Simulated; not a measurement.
# Zn2Tm2, r2SCAN: a self-consistent calculation at fixed positions

Program: an electronic-structure code (development build), plane waves with its own PAW datasets. The cell is strained, with displaced atoms. It was generated, and needn't be a real material.

## Input

Lengths are in Å, energies in eV and positions fractional. Keys for the starting density, mixing and convergence are left out.

```yaml
crystal:
  lattice:
    - [3.509653, -0.002411, -3.512414]
    - [-0.001114, 3.515115, 0.001297]
    - [3.488795, 0.000184, 3.491557]
  atoms:
    - { symbol: Zn, position: [0.018654, 0.50095, 0.507695] }
    - { symbol: Zn, position: [0.49075, 0.487859, 0.987658] }
    - { symbol: Tm, position: [0.0242, 0.013843, 0.023567] }
    - { symbol: Tm, position: [0.498937, 0.045527, 0.491351] }
kpoints:
  mp_grid: { grid: [4, 5, 4], shift: [0.0, 0.0, 0.0] }
magnetization:
  spin_polarized: false
scf:
  occupations: { method: fermi_dirac, width: 0.016 }
  lower_state_search: "off"
hamiltonian:
  pseudopotentials: { kind: paw }
  xc: r2scan
basis:
  ecutwfc: 500
```

## Result

- Free energy: -32496.3719 eV per cell, -8124.0930 eV per atom (its zero depends on the PAW datasets)
- Energy extrapolated to zero smearing: -32496.3596 eV per cell
- Valence electrons: 70
- k-points at the start of the run: 42
- Spin: not polarised

Electrons near each atom are the smooth valence density's integral over a sphere (radii in Å: Zn 1.40, Tm 1.40). The spheres may overlap, only waves up to 11 Å⁻¹ are summed, and the values aren't ionic charges.

| Atom | Electrons |
|---|---|
| Zn 1 | 11.26 |
| Zn 2 | 11.29 |
| Tm 3 | 20.89 |
| Tm 4 | 20.89 |

Long-wave Fourier components of the smooth valence density, as its integral over the cell times exp(-iG·r), in electrons:

| h k l | d, Å | Re | Im |
|---|---|---|---|
| 1 0 0 | 4.965 | -0.28 | -4.93 |
| 0 0 1 | 4.936 | -0.20 | -2.64 |
| 0 1 0 | 3.515 | 15.1 | -7.00 |
| 1 0 -1 | 3.502 | 15.8 | -0.07 |
| 1 0 1 | 3.499 | 15.2 | -3.75 |
| 1 -1 0 | 2.870 | 0.67 | -4.67 |
| 1 1 0 | 2.868 | 0.14 | 2.73 |
| 0 1 1 | 2.863 | 0.08 | -1.73 |
| 0 1 -1 | 2.863 | 0.84 | 6.40 |
| 2 0 0 | 2.483 | 42.0 | -4.86 |
| 1 -1 -1 | 2.482 | 42.4 | 3.26 |
| 1 -1 1 | 2.481 | 41.6 | 1.05 |
| 1 1 -1 | 2.480 | 42.0 | -5.97 |
| 1 1 1 | 2.479 | 41.2 | -8.08 |

This state isn't known to be the ground state.
